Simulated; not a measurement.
# Al2HgSe4, BLYP: a self-consistent calculation at fixed positions

Program: an electronic-structure code (development build), plane waves with its own PAW datasets. The cell is disordered. It was generated, and needn't be a real material.

## Input

Lengths are in Å, energies in eV and positions fractional. Keys for the starting density, mixing and convergence are left out.

```yaml
crystal:
  lattice:
    - [5.452374, 0.613485, 0.246033]
    - [-0.266905, 5.712448, 0.237572]
    - [0.120878, -0.117021, 6.027172]
  atoms:
    - { symbol: Al, position: [0.961203, 0.341606, 0.911459] }
    - { symbol: Hg, position: [0.6588, 0.774121, 0.107935] }
    - { symbol: Se, position: [0.060379, 0.845379, 0.755109] }
    - { symbol: Se, position: [0.494797, 0.27969, 0.223487] }
    - { symbol: Se, position: [0.983719, 0.234622, 0.421382] }
    - { symbol: Se, position: [0.154113, 0.705304, 0.290291] }
    - { symbol: Al, position: [0.467518, 0.17146, 0.728029] }
kpoints:
  mp_grid: { grid: [4, 3, 3], shift: [0.5, 0.0, 0.0] }
magnetization:
  spin_polarized: false
scf:
  occupations: { method: fermi_dirac }
  lower_state_search: "off"
hamiltonian:
  pseudopotentials: { kind: paw }
  xc: blyp
basis:
  ecutwfc: 420
```

## Result

- Free energy: -36840.7648 eV per cell, -5262.9664 eV per atom (its zero depends on the PAW datasets)
- Energy extrapolated to zero smearing: -36840.6904 eV per cell
- Valence electrons: 90
- k-points at the start of the run: 18
- Spin: not polarised

Electrons near each atom are the smooth valence density's integral over a sphere (radii in Å: Al 1.40, Hg 1.40, Se 1.40). The spheres may overlap, only waves up to 11 Å⁻¹ are summed, and the values aren't ionic charges.

| Atom | Electrons |
|---|---|
| Al 1 | 1.67 |
| Hg 2 | 18.49 |
| Se 3 | 14.76 |
| Se 4 | 14.77 |
| Se 5 | 14.73 |
| Se 6 | 14.71 |
| Al 7 | 1.64 |

Long-wave Fourier components of the smooth valence density, as its integral over the cell times exp(-iG·r), in electrons:

| h k l | d, Å | Re | Im |
|---|---|---|---|
| 0 0 1 | 6.017 | 1.68 | -28.5 |
| 0 1 0 | 5.710 | 5.29 | 11.3 |
| 1 0 0 | 5.470 | 11.6 | -1.35 |
| 0 1 1 | 4.178 | -5.17 | 28.8 |
| 1 0 1 | 4.177 | -17.3 | 27.9 |
| 0 1 -1 | 4.107 | 6.96 | 6.37 |
| 1 1 0 | 4.087 | 8.15 | 10.6 |
| 1 0 -1 | 3.929 | -22.7 | -4.66 |
| 1 -1 0 | 3.826 | 3.65 | -6.24 |
| 1 1 1 | 3.475 | -8.87 | 12.0 |
| 1 1 -1 | 3.293 | -17.3 | -1.91 |
| 1 -1 1 | 3.275 | 18.7 | -0.18 |
| 1 -1 -1 | 3.184 | 2.77 | -7.92 |
| 0 0 2 | 3.008 | -22.2 | -0.48 |

This state isn't known to be the ground state.
